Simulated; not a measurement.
# Sr2NCl, PBE: a self-consistent calculation at fixed positions

Program: an electronic-structure code (development build), plane waves with its own PAW datasets. The cell is a known structure type with other elements put in, at an estimated volume. It was generated, and needn't be a real material.

## Input

Lengths are in Å, energies in eV and positions fractional. Keys for the starting density, mixing and convergence are left out.

```yaml
crystal:
  lattice:
    - [3.827287, 0.0, 0.0]
    - [-1.913643, 3.314529, 0.0]
    - [0.0, -2.209683, 7.084753]
  atoms:
    - { symbol: Sr, position: [0.2277, 0.4554, 0.6831] }
    - { symbol: Sr, position: [0.7723, 0.5446, 0.3169] }
    - { symbol: "N", position: [0.5, 0.0, 0.5] }
    - { symbol: Cl, position: [0.0, 0.0, 0.0] }
kpoints:
  mp_grid: { grid: [6, 6, 3], shift: [0.0, 0.0, 0.0] }
magnetization:
  spin_polarized: false
scf:
  occupations: { method: fermi_dirac }
  lower_state_search: "off"
hamiltonian:
  pseudopotentials: { kind: paw }
  xc: pbe
basis:
  ecutwfc: 420
```

## Result

- Free energy: -8557.5646 eV per cell, -2139.3911 eV per atom (its zero depends on the PAW datasets)
- Energy extrapolated to zero smearing: -8557.5646 eV per cell
- Valence electrons: 32
- k-points at the start of the run: 34
- Spin: not polarised

Electrons near each atom are the smooth valence density's integral over a sphere (radii in Å: Sr 1.40, N 1.02, Cl 1.28). The spheres may overlap, only waves up to 11 Å⁻¹ are summed, and the values aren't ionic charges.

| Atom | Electrons |
|---|---|
| Sr 1 | 8.16 |
| Sr 2 | 8.16 |
| N 3 | 4.74 |
| Cl 4 | 6.25 |

Long-wave Fourier components of the smooth valence density, as its integral over the cell times exp(-iG·r), in electrons:

| h k l | d, Å | Re | Im |
|---|---|---|---|
| 0 0 1 | 7.085 | -5.58 | 0.00 |
| 0 0 2 | 3.542 | 1.04 | 0.00 |
| 0 1 -1 | 3.275 | 1.51 | 0.00 |
| 1 0 0 | 3.275 | 1.51 | 0.00 |
| 1 -1 0 | 3.275 | 1.51 | 0.00 |
| 0 1 0 | 3.164 | -1.99 | 0.00 |
| 1 0 -1 | 3.164 | -1.99 | 0.00 |
| 1 -1 1 | 3.164 | -1.99 | 0.00 |
| 0 1 -2 | 2.812 | 14.0 | 0.00 |
| 1 0 1 | 2.812 | 14.0 | 0.00 |
| 1 -1 -1 | 2.812 | 14.0 | 0.00 |
| 0 1 1 | 2.614 | 4.76 | 0.00 |
| 1 0 -2 | 2.614 | 4.76 | 0.00 |
| 1 -1 2 | 2.614 | 4.76 | 0.00 |

This state isn't known to be the ground state.
